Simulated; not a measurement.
# Sn, a composed functional: a self-consistent calculation at fixed positions

Program: an electronic-structure code (development build), plane waves with its own PAW datasets. The cell is a known structure type with other elements put in, then strained and with its atoms displaced. It was generated, and needn't be a real material.

## Input

Lengths are in Å, energies in eV and positions fractional. Keys for the starting density, mixing and convergence are left out.

```yaml
crystal:
  lattice:
    - [-0.077009, 2.453509, 2.419276]
    - [2.37899, -0.02991, 2.372177]
    - [2.425471, 2.452892, -0.076392]
  atoms:
    - { symbol: Sn, position: [0.010447, 0.948087, 0.015161] }
kpoints:
  mp_grid: { grid: [6, 6, 6], shift: [0.0, 0.0, 0.0] }
magnetization:
  spin_polarized: false
scf:
  occupations: { method: fermi_dirac }
  lower_state_search: "off"
hamiltonian:
  pseudopotentials: { kind: paw }
  xc:
    exchange: { pbe: { weight: 1.0, kappa: 0.713, mu: 0.1657 } }
    correlation: pbe
basis:
  ecutwfc: 420
```

## Result

- Free energy: -5976.5473 eV per cell, -5976.5473 eV per atom (its zero depends on the PAW datasets)
- Energy extrapolated to zero smearing: -5976.5293 eV per cell
- Valence electrons: 14
- k-points at the start of the run: 112
- Spin: not polarised

Electrons near each atom are the smooth valence density's integral over a sphere (radii in Å: Sn 1.40). The spheres may overlap, only waves up to 11 Å⁻¹ are summed, and the values aren't ionic charges.

| Atom | Electrons |
|---|---|
| Sn 1 | 12.06 |

Long-wave Fourier components of the smooth valence density, as its integral over the cell times exp(-iG·r), in electrons:

| h k l | d, Å | Re | Im |
|---|---|---|---|
| 1 0 0 | 2.874 | 7.77 | -0.51 |
| 0 0 1 | 2.873 | 7.75 | -0.74 |
| 0 1 0 | 2.800 | 7.21 | 2.44 |
| 1 1 1 | 2.755 | 7.39 | 1.23 |
| 1 0 1 | 2.468 | 6.62 | -1.07 |
| 0 1 1 | 2.438 | 6.44 | 1.51 |
| 1 1 0 | 2.431 | 6.37 | 1.70 |
| 1 0 -1 | 1.767 | 4.38 | 0.13 |
| 1 -1 0 | 1.746 | 3.98 | -1.64 |
| 0 1 -1 | 1.743 | 3.92 | 1.76 |
| 1 1 2 | 1.723 | 4.21 | 0.29 |
| 2 1 1 | 1.721 | 4.19 | 0.42 |
| 1 2 1 | 1.680 | 3.56 | 1.91 |
| 1 -1 -1 | 1.496 | 3.11 | -0.95 |

This state isn't known to be the ground state.
